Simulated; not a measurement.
# AuNaBa4O8, a composed functional: a self-consistent calculation at fixed positions

Program: an electronic-structure code (development build), plane waves with its own PAW datasets. The cell is strained, with displaced atoms. It was generated, and needn't be a real material.

## Input

Lengths are in Å, energies in eV and positions fractional. Keys for the starting density, mixing and convergence are left out.

```yaml
crystal:
  lattice:
    - [-0.038898, 5.97056, -0.022512]
    - [6.063768, -0.038898, 0.034831]
    - [2.9673, 2.995003, -7.87262]
  atoms:
    - { symbol: Au, position: [0.988999, 0.015757, 0.99984] }
    - { symbol: Na, position: [0.518923, 0.505708, 0.991947] }
    - { symbol: Ba, position: [0.630639, 0.124393, 0.752786] }
    - { symbol: Ba, position: [0.133807, 0.629352, 0.757499] }
    - { symbol: Ba, position: [0.391221, 0.868035, 0.233328] }
    - { symbol: Ba, position: [0.88884, 0.383942, 0.235193] }
    - { symbol: O, position: [0.362052, 0.361936, 0.30055] }
    - { symbol: O, position: [0.66471, 0.642862, 0.698045] }
    - { symbol: O, position: [0.254377, 0.24934, 0.508112] }
    - { symbol: O, position: [0.732114, 0.77321, 0.515258] }
    - { symbol: O, position: [0.226344, 0.247184, 0.999733] }
    - { symbol: O, position: [0.257214, 0.770671, 0.993404] }
    - { symbol: O, position: [0.774386, 0.763958, 0.998631] }
    - { symbol: O, position: [0.782669, 0.240012, 8.1e-05] }
kpoints:
  mp_grid: { grid: [3, 3, 3], shift: [0.5, 0.0, 0.0] }
magnetization:
  spin_polarized: false
scf:
  occupations: { method: fermi_dirac }
  lower_state_search: "off"
hamiltonian:
  pseudopotentials: { kind: paw }
  xc:
    exchange: { pbe: { weight: 1.0, kappa: 1.1, mu: 0.1599 } }
    correlation: lda
basis:
  ecutwfc: 420
```

## Result

- Free energy: -43040.0955 eV per cell, -3074.2925 eV per atom (its zero depends on the PAW datasets)
- Energy extrapolated to zero smearing: -43040.0940 eV per cell
- Valence electrons: 116
- k-points at the start of the run: 14
- Spin: not polarised

Electrons near each atom are the smooth valence density's integral over a sphere (radii in Å: Au 1.40, Na 1.40, Ba 1.40, O 0.95). The spheres may overlap, only waves up to 11 Å⁻¹ are summed, and the values aren't ionic charges.

| Atom | Electrons |
|---|---|
| Au 1 | 18.45 |
| Na 2 | 8.56 |
| Ba 3 | 7.33 |
| Ba 4 | 7.35 |
| Ba 5 | 7.34 |
| Ba 6 | 7.35 |
| O 7 | 5.50 |
| O 8 | 5.66 |
| O 9 | 5.43 |
| O 10 | 5.58 |
| O 11 | 5.66 |
| O 12 | 5.60 |
| O 13 | 5.67 |
| O 14 | 5.75 |

Long-wave Fourier components of the smooth valence density, as its integral over the cell times exp(-iG·r), in electrons:

| h k l | d, Å | Re | Im |
|---|---|---|---|
| 0 0 1 | 7.878 | 36.3 | 1.65 |
| 0 1 0 | 5.680 | 3.11 | -0.63 |
| 0 1 1 | 5.637 | 2.55 | -0.53 |
| 1 0 1 | 5.596 | 5.08 | 1.80 |
| 1 0 0 | 5.569 | 3.23 | 2.37 |
| 1 -1 0 | 4.282 | 20.8 | 4.95 |
| 1 1 1 | 4.227 | 21.1 | -3.40 |
| 0 1 -1 | 3.992 | 17.2 | -1.23 |
| 1 0 2 | 3.958 | 19.1 | 0.52 |
| 0 1 2 | 3.948 | 19.0 | -2.77 |
| 0 0 2 | 3.939 | 23.9 | -1.60 |
| 1 0 -1 | 3.929 | 19.5 | 1.17 |
| 1 -1 1 | 3.783 | 7.49 | 2.89 |
| 1 -1 -1 | 3.741 | 5.25 | 1.33 |

This state isn't known to be the ground state.
